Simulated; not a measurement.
# FeSnTi, PBEsol with spin-orbit coupling: a self-consistent calculation at fixed positions

Program: an electronic-structure code (development build), plane waves with its own PAW datasets. The cell is strained, with displaced atoms. It was generated, and needn't be a real material.

## Input

Lengths are in Å, energies in eV and positions fractional. Keys for the starting density, mixing and convergence are left out.

```yaml
crystal:
  lattice:
    - [0.006947, 3.177711, 3.192213]
    - [3.238269, -0.026529, 3.225689]
    - [3.170025, 3.142943, 0.041716]
  atoms:
    - { symbol: Fe, position: [0.004306, 0.008438, 0.00284], spin: 4, spin_axis: [0.00154, 0.70549, 0.70871] }
    - { symbol: Sn, position: [0.500486, 0.528383, 0.475638] }
    - { symbol: Ti, position: [0.173475, 0.274224, 0.283863], spin: 1, spin_axis: [0.00154, 0.70549, 0.70871] }
kpoints:
  mp_grid: { grid: [5, 5, 5], shift: [0.0, 0.5, 0.5] }
magnetization:
  noncollinear: true
  spin_orbit: true
scf:
  occupations: { method: cold, width: 0.0134 }
hamiltonian:
  pseudopotentials: { kind: paw_fr }
  xc: pbesol
basis:
  ecutwfc: 420
```

## Result

- Free energy: -12872.9901 eV per cell, -4290.9967 eV per atom (its zero depends on the PAW datasets)
- Energy extrapolated to zero smearing: -12872.9901 eV per cell
- Valence electrons: 42
- k-points at the start of the run: 125
- Spin: spinor wavefunctions
- Total spin moment of the cell: about (-0.9, 1.1, 0.6) μB

Electrons near each atom are the smooth valence density's integral over a sphere (radii in Å: Fe 1.40, Sn 1.40, Ti 1.40). The spheres may overlap, only waves up to 11 Å⁻¹ are summed, and the values aren't ionic charges. The spin moments are the program's own, under a smooth weight round each atom that overlaps its neighbours', so an atom can show some of a neighbour's spin and they needn't add up to the total.

| Atom | Electrons | Spin moment (x, y, z), μB |
|---|---|---|
| Fe 1 | 15.26 | -1.25, 1.67, 0.87 |
| Sn 2 | 12.41 | 0.02, -0.02, -0.01 |
| Ti 3 | 10.96 | 0.34, -0.45, -0.24 |

Long-wave Fourier components of the smooth valence density, as its integral over the cell times exp(-iG·r), in electrons:

| h k l | d, Å | Re | Im |
|---|---|---|---|
| 0 1 0 | 3.729 | 1.92 | -7.29 |
| 1 1 1 | 3.688 | 2.03 | 7.34 |
| 1 0 0 | 3.678 | 7.01 | -7.69 |
| 0 0 1 | 3.625 | 1.42 | -9.75 |
| 0 1 1 | 3.200 | 13.2 | 1.72 |
| 1 1 0 | 3.187 | 12.9 | -5.01 |
| 1 0 1 | 3.173 | 12.8 | -1.30 |
| 1 2 1 | 2.285 | 21.0 | -2.89 |
| 1 -1 0 | 2.275 | 20.0 | 4.61 |
| 2 1 1 | 2.252 | 19.9 | 1.75 |
| 0 1 -1 | 2.245 | 20.5 | -1.96 |
| 1 0 -1 | 2.232 | 19.4 | 2.50 |
| 1 1 2 | 2.232 | 20.6 | -0.85 |
| 0 2 1 | 1.950 | 5.55 | 4.00 |

This state isn't known to be the ground state.
